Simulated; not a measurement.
# KHoS2, PBE: a self-consistent calculation at fixed positions

Program: an electronic-structure code (development build), plane waves with its own PAW datasets. The cell matches entry 2020013 of the Crystallography Open Database, at 1.016 times its volume per atom.

## Input

Lengths are in Å, energies in eV and positions fractional. Keys for the starting density, mixing and convergence are left out.

```yaml
crystal:
  lattice:
    - [4.030684, 0.0, 0.0]
    - [-2.015342, 3.490676, 0.0]
    - [-2.015342, 1.163559, 7.330652]
  atoms:
    - { symbol: K, position: [0.0, 0.0, 0.0] }
    - { symbol: Ho, position: [0.5, 0.5, 0.5] }
    - { symbol: S, position: [0.2343, 0.7657, 0.7029] }
    - { symbol: S, position: [0.7657, 0.2343, 0.2971] }
kpoints:
  mp_grid: { grid: [5, 5, 3], shift: [0.5, 0.5, 0.5] }
magnetization:
  spin_polarized: false
scf:
  occupations: { method: fermi_dirac }
  lower_state_search: "off"
hamiltonian:
  pseudopotentials: { kind: paw }
  xc: pbe
basis:
  ecutwfc: 420
```

## Result

- Free energy: -14665.7211 eV per cell, -3666.4303 eV per atom (its zero depends on the PAW datasets)
- Energy extrapolated to zero smearing: -14665.3792 eV per cell
- Valence electrons: 42
- k-points at the start of the run: 24
- Spin: not polarised

Electrons near each atom are the smooth valence density's integral over a sphere (radii in Å: K 1.40, Ho 1.40, S 1.32). The spheres may overlap, only waves up to 11 Å⁻¹ are summed, and the values aren't ionic charges.

| Atom | Electrons |
|---|---|
| K 1 | 7.86 |
| Ho 2 | 18.88 |
| S 3 | 5.35 |
| S 4 | 5.35 |

Long-wave Fourier components of the smooth valence density, as its integral over the cell times exp(-iG·r), in electrons:

| h k l | d, Å | Re | Im |
|---|---|---|---|
| 0 0 1 | 7.331 | -14.3 | 0.00 |
| 0 0 2 | 3.665 | 15.1 | 0.00 |
| 1 0 0 | 3.447 | -8.37 | 0.00 |
| 0 1 0 | 3.447 | -8.37 | 0.00 |
| 1 -1 -1 | 3.447 | -8.37 | 0.00 |
| 1 0 -1 | 3.327 | 13.8 | 0.00 |
| 1 -1 0 | 3.327 | 13.8 | 0.00 |
| 0 1 1 | 3.327 | 13.8 | 0.00 |
| 0 1 -1 | 2.947 | 23.2 | 0.00 |
| 1 0 1 | 2.947 | 23.2 | 0.00 |
| 1 -1 -2 | 2.947 | 23.2 | 0.00 |
| 1 0 -2 | 2.734 | -5.93 | 0.00 |
| 0 1 2 | 2.734 | -5.93 | 0.00 |
| 1 -1 1 | 2.734 | -5.93 | 0.00 |

This state isn't known to be the ground state.
